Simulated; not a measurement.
# Yb4S8Tl4Se, PBE: a self-consistent calculation at fixed positions

Program: an electronic-structure code (development build), plane waves with its own PAW datasets. The cell is a crystal's, with a point defect. It was generated, and needn't be a real material.

## Input

Lengths are in Å, energies in eV and positions fractional. Keys for the starting density, mixing and convergence are left out.

```yaml
crystal:
  lattice:
    - [6.091471, 3.528312, -0.009097]
    - [-4.063208, 7.06048, -0.005082]
    - [-2.037247, 1.167935, 7.658365]
  atoms:
    - { symbol: Yb, position: [0.008856, 0.981664, 0.017166] }
    - { symbol: Yb, position: [0.015976, 0.535421, 0.999426] }
    - { symbol: Yb, position: [0.497409, 0.761967, 0.002251] }
    - { symbol: Yb, position: [0.467393, 0.26491, 0.022713] }
    - { symbol: S, position: [0.150817, 0.296773, 0.784909] }
    - { symbol: S, position: [0.139599, 0.802864, 0.788505] }
    - { symbol: S, position: [0.650509, 0.039087, 0.778561] }
    - { symbol: S, position: [0.592728, 0.583532, 0.821028] }
    - { symbol: S, position: [0.376588, 0.454265, 0.220896] }
    - { symbol: S, position: [0.395807, 0.931438, 0.200273] }
    - { symbol: S, position: [0.872436, 0.228583, 0.196636] }
    - { symbol: S, position: [0.844405, 0.701876, 0.212] }
    - { symbol: Tl, position: [0.232518, 0.664995, 0.474553] }
    - { symbol: Tl, position: [0.267392, 0.102359, 0.515069] }
    - { symbol: Tl, position: [0.729774, 0.86096, 0.507601] }
    - { symbol: Tl, position: [0.719506, 0.359179, 0.521215] }
    - { symbol: Se, position: [0.955573, 0.594051, 0.620875] }
kpoints:
  mp_grid: { grid: [3, 3, 3], shift: [0.5, 0.0, 0.5] }
magnetization:
  spin_polarized: false
scf:
  occupations: { method: fermi_dirac, width: 0.0333 }
  lower_state_search: "off"
hamiltonian:
  pseudopotentials: { kind: paw }
  xc: pbe
basis:
  ecutwfc: 420
```

## Result

- Free energy: -113657.1572 eV per cell, -6685.7151 eV per atom (its zero depends on the PAW datasets)
- Energy extrapolated to zero smearing: -113657.1187 eV per cell
- Valence electrons: 212
- k-points at the start of the run: 14
- Spin: not polarised

Electrons near each atom are the smooth valence density's integral over a sphere (radii in Å: Yb 1.40, S 1.32, Tl 1.40, Se 1.40). The spheres may overlap, only waves up to 11 Å⁻¹ are summed, and the values aren't ionic charges.

| Atom | Electrons |
|---|---|
| Yb 1 | 21.92 |
| Yb 2 | 21.98 |
| Yb 3 | 22.15 |
| Yb 4 | 21.98 |
| S 5 | 5.23 |
| S 6 | 5.34 |
| S 7 | 5.21 |
| S 8 | 5.31 |
| S 9 | 5.30 |
| S 10 | 5.34 |
| S 11 | 5.19 |
| S 12 | 5.32 |
| Tl 13 | 11.30 |
| Tl 14 | 11.15 |
| Tl 15 | 11.22 |
| Tl 16 | 11.17 |
| Se 17 | 15.14 |

Long-wave Fourier components of the smooth valence density, as its integral over the cell times exp(-iG·r), in electrons:

| h k l | d, Å | Re | Im |
|---|---|---|---|
| 0 1 0 | 7.875 | -9.38 | 20.6 |
| 0 0 1 | 7.658 | 43.3 | 5.60 |
| 1 0 0 | 6.956 | 8.44 | -4.12 |
| 0 1 1 | 6.364 | -1.04 | -7.17 |
| 1 0 -1 | 5.595 | -3.35 | -20.0 |
| 1 1 0 | 5.326 | -14.4 | 10.0 |
| 1 -1 0 | 5.108 | -7.32 | -16.8 |
| 1 -1 -1 | 4.932 | 8.97 | 14.5 |
| 0 1 -1 | 4.899 | 9.86 | 6.54 |
| 1 0 1 | 4.795 | -10.4 | 0.31 |
| 1 1 1 | 4.490 | 5.90 | -7.97 |
| 1 1 -1 | 4.263 | 5.71 | 13.6 |
| 0 2 0 | 3.938 | -4.14 | -6.90 |
| 0 2 1 | 3.935 | 8.37 | 14.4 |

This state isn't known to be the ground state.
